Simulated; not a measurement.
# GdPb2Au2, PBE: a self-consistent calculation at fixed positions

Program: an electronic-structure code (development build), plane waves with its own PAW datasets. The cell is a crystal's, with a point defect. It was generated, and needn't be a real material.

## Input

Lengths are in Å, energies in eV and positions fractional. Keys for the starting density, mixing and convergence are left out.

```yaml
crystal:
  lattice:
    - [-3.370798, 0.004117, 3.341796]
    - [3.345549, -0.000121, 3.316548]
    - [-0.004238, 6.689758, 0.003995]
  atoms:
    - { symbol: Gd, position: [0.968237, 0.994983, 0.490456] }
    - { symbol: Pb, position: [0.004708, 0.987244, 0.003649] }
    - { symbol: Pb, position: [0.505463, 0.500728, 0.501222] }
    - { symbol: Au, position: [0.990086, 0.502493, 0.251405] }
    - { symbol: Au, position: [0.500319, 0.001798, 0.764147] }
kpoints:
  mp_grid: { grid: [4, 4, 3], shift: [0.0, 0.0, 0.5] }
magnetization:
  spin_polarized: false
scf:
  occupations: { method: fermi_dirac }
  lower_state_search: "off"
hamiltonian:
  pseudopotentials: { kind: paw }
  xc: pbe
basis:
  ecutwfc: 420
```

## Result

- Free energy: -59437.5385 eV per cell, -11887.5077 eV per atom (its zero depends on the PAW datasets)
- Energy extrapolated to zero smearing: -59437.0783 eV per cell
- Valence electrons: 84
- k-points at the start of the run: 26
- Spin: not polarised

Electrons near each atom are the smooth valence density's integral over a sphere (radii in Å: Gd 1.40, Pb 1.40, Au 1.40). The spheres may overlap, only waves up to 11 Å⁻¹ are summed, and the values aren't ionic charges.

| Atom | Electrons |
|---|---|
| Gd 1 | 15.93 |
| Pb 2 | 12.05 |
| Pb 3 | 12.08 |
| Au 4 | 17.94 |
| Au 5 | 17.88 |

Long-wave Fourier components of the smooth valence density, as its integral over the cell times exp(-iG·r), in electrons:

| h k l | d, Å | Re | Im |
|---|---|---|---|
| 0 0 1 | 6.690 | -14.3 | -1.19 |
| 1 0 0 | 4.746 | 13.7 | 3.84 |
| 0 1 0 | 4.711 | 13.9 | 1.40 |
| 1 0 1 | 3.874 | 5.83 | -32.2 |
| 1 0 -1 | 3.868 | 3.88 | 26.0 |
| 0 1 -1 | 3.852 | 6.89 | -26.7 |
| 0 1 1 | 3.852 | 7.75 | 27.3 |
| 1 -1 0 | 3.358 | 2.35 | -0.35 |
| 0 0 2 | 3.345 | 2.57 | 3.36 |
| 1 1 0 | 3.329 | 2.17 | 2.30 |
| 1 -1 1 | 3.003 | -12.0 | -3.10 |
| 1 -1 -1 | 3.000 | -10.5 | -1.61 |
| 1 1 1 | 2.982 | -11.6 | -2.42 |
| 1 1 -1 | 2.979 | -10.5 | -1.01 |

This state isn't known to be the ground state.
